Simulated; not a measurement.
# Ru4Tb2, a composed functional: a self-consistent calculation at fixed positions

Program: an electronic-structure code (development build), plane waves with its own PAW datasets. The cell is a known structure type with other elements put in, then strained and with its atoms displaced. It was generated, and needn't be a real material.

## Input

Lengths are in Å, energies in eV and positions fractional. Keys for the starting density, mixing and convergence are left out.

```yaml
crystal:
  lattice:
    - [0.044079, 3.80465, 3.606303]
    - [3.851616, -0.065649, 3.71603]
    - [3.852826, 3.915587, -0.066859]
  atoms:
    - { symbol: Ru, position: [0.555315, 0.676648, 0.608294] }
    - { symbol: Ru, position: [0.111937, 0.633406, 0.685516] }
    - { symbol: Ru, position: [0.62794, 0.623206, 0.136193] }
    - { symbol: Ru, position: [0.66277, 0.123932, 0.614793] }
    - { symbol: Tb, position: [0.01478, 0.981844, 0.037043] }
    - { symbol: Tb, position: [0.257164, 0.295572, 0.21247] }
kpoints:
  mp_grid: { grid: [4, 4, 4], shift: [0.0, 0.5, 0.5] }
magnetization:
  spin_polarized: false
scf:
  occupations: { method: fermi_dirac }
  lower_state_search: standard
hamiltonian:
  pseudopotentials: { kind: paw }
  xc: { exchange: r2scan, correlation: pbe }
basis:
  ecutwfc: 500
```

## Result

- Free energy: -43460.7427 eV per cell, -7243.4571 eV per atom (its zero depends on the PAW datasets)
- Energy extrapolated to zero smearing: -43460.6242 eV per cell
- Valence electrons: 102
- k-points at the start of the run: 32
- Spin: not polarised

Electrons near each atom are the smooth valence density's integral over a sphere (radii in Å: Ru 1.40, Tb 1.40). The spheres may overlap, only waves up to 11 Å⁻¹ are summed, and the values aren't ionic charges.

| Atom | Electrons |
|---|---|
| Ru 1 | 15.43 |
| Ru 2 | 15.48 |
| Ru 3 | 15.29 |
| Ru 4 | 15.18 |
| Tb 5 | 16.91 |
| Tb 6 | 16.93 |

Long-wave Fourier components of the smooth valence density, as its integral over the cell times exp(-iG·r), in electrons:

| h k l | d, Å | Re | Im |
|---|---|---|---|
| 0 1 0 | 4.460 | -3.60 | 8.15 |
| 0 0 1 | 4.459 | 1.81 | 0.60 |
| 1 1 1 | 4.355 | -8.65 | 1.33 |
| 1 0 0 | 4.289 | -3.54 | -0.07 |
| 1 0 1 | 3.889 | 8.06 | -5.73 |
| 0 1 1 | 3.830 | -7.66 | 0.43 |
| 1 1 0 | 3.692 | 4.21 | 4.39 |
| 1 1 2 | 2.746 | 18.4 | -11.4 |
| 0 1 -1 | 2.742 | 18.0 | -2.73 |
| 1 -1 0 | 2.712 | 18.5 | 7.07 |
| 1 2 1 | 2.674 | 19.5 | -6.68 |
| 1 0 -1 | 2.642 | 20.2 | -5.40 |
| 2 1 1 | 2.617 | 21.2 | -11.6 |
| 1 0 2 | 2.367 | 9.57 | 19.1 |

This state isn't known to be the ground state.
